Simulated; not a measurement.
# InGa3P4, PBEsol: a self-consistent calculation at fixed positions

Program: an electronic-structure code (development build), plane waves with its own PAW datasets. The cell is a crystal's, with a point defect. It was generated, and needn't be a real material.

## Input

Lengths are in Å, energies in eV and positions fractional. Keys for the starting density, mixing and convergence are left out.

```yaml
crystal:
  lattice:
    - [-2.749694, 2.791212, 5.599131]
    - [2.78231, -2.879098, 5.659382]
    - [2.791114, 2.860267, -0.013817]
  atoms:
    - { symbol: In, position: [0.001384, 0.997817, 0.970698] }
    - { symbol: Ga, position: [0.009532, 0.496705, 0.510271] }
    - { symbol: Ga, position: [0.506459, 0.004411, 0.505019] }
    - { symbol: Ga, position: [0.502708, 0.501472, 0.997517] }
    - { symbol: P, position: [0.122208, 0.134792, 0.488689] }
    - { symbol: P, position: [0.127427, 0.621404, 0.002251] }
    - { symbol: P, position: [0.612842, 0.129522, 0.989604] }
    - { symbol: P, position: [0.626379, 0.630214, 0.527143] }
kpoints:
  mp_grid: { grid: [3, 3, 5], shift: [0.5, 0.0, 0.5] }
magnetization:
  spin_polarized: false
scf:
  occupations: { method: fermi_dirac }
  lower_state_search: "off"
hamiltonian:
  pseudopotentials: { kind: paw }
  xc: pbesol
basis:
  ecutwfc: 420
```

## Result

- Free energy: -19717.5769 eV per cell, -2464.6971 eV per atom (its zero depends on the PAW datasets)
- Energy extrapolated to zero smearing: -19717.5769 eV per cell
- Valence electrons: 72
- k-points at the start of the run: 23
- Spin: not polarised

Electrons near each atom are the smooth valence density's integral over a sphere (radii in Å: In 1.40, Ga 1.40, P 1.39). The spheres may overlap, only waves up to 11 Å⁻¹ are summed, and the values aren't ionic charges.

| Atom | Electrons |
|---|---|
| In 1 | 11.70 |
| Ga 2 | 12.11 |
| Ga 3 | 12.11 |
| Ga 4 | 12.08 |
| P 5 | 4.63 |
| P 6 | 4.59 |
| P 7 | 4.59 |
| P 8 | 4.51 |

Long-wave Fourier components of the smooth valence density, as its integral over the cell times exp(-iG·r), in electrons:

| h k l | d, Å | Re | Im |
|---|---|---|---|
| 0 1 0 | 6.523 | -0.72 | -0.55 |
| 1 0 0 | 6.431 | -0.68 | -0.34 |
| 1 1 0 | 5.629 | -1.13 | 0.96 |
| 0 0 1 | 3.995 | -1.12 | 3.27 |
| 1 -1 0 | 3.959 | -1.01 | 0.78 |
| 0 1 -1 | 3.444 | -1.22 | -0.15 |
| 1 0 1 | 3.418 | -2.09 | 1.29 |
| 1 2 0 | 3.411 | -1.30 | 1.26 |
| 2 1 0 | 3.371 | -1.07 | 0.05 |
| 0 1 1 | 3.371 | -1.78 | 1.48 |
| 1 0 -1 | 3.369 | -1.17 | -1.05 |
| 1 1 -1 | 3.268 | 36.3 | 6.62 |
| 0 2 0 | 3.262 | 36.0 | -8.62 |
| 1 1 1 | 3.248 | 36.3 | 7.90 |

This state isn't known to be the ground state.
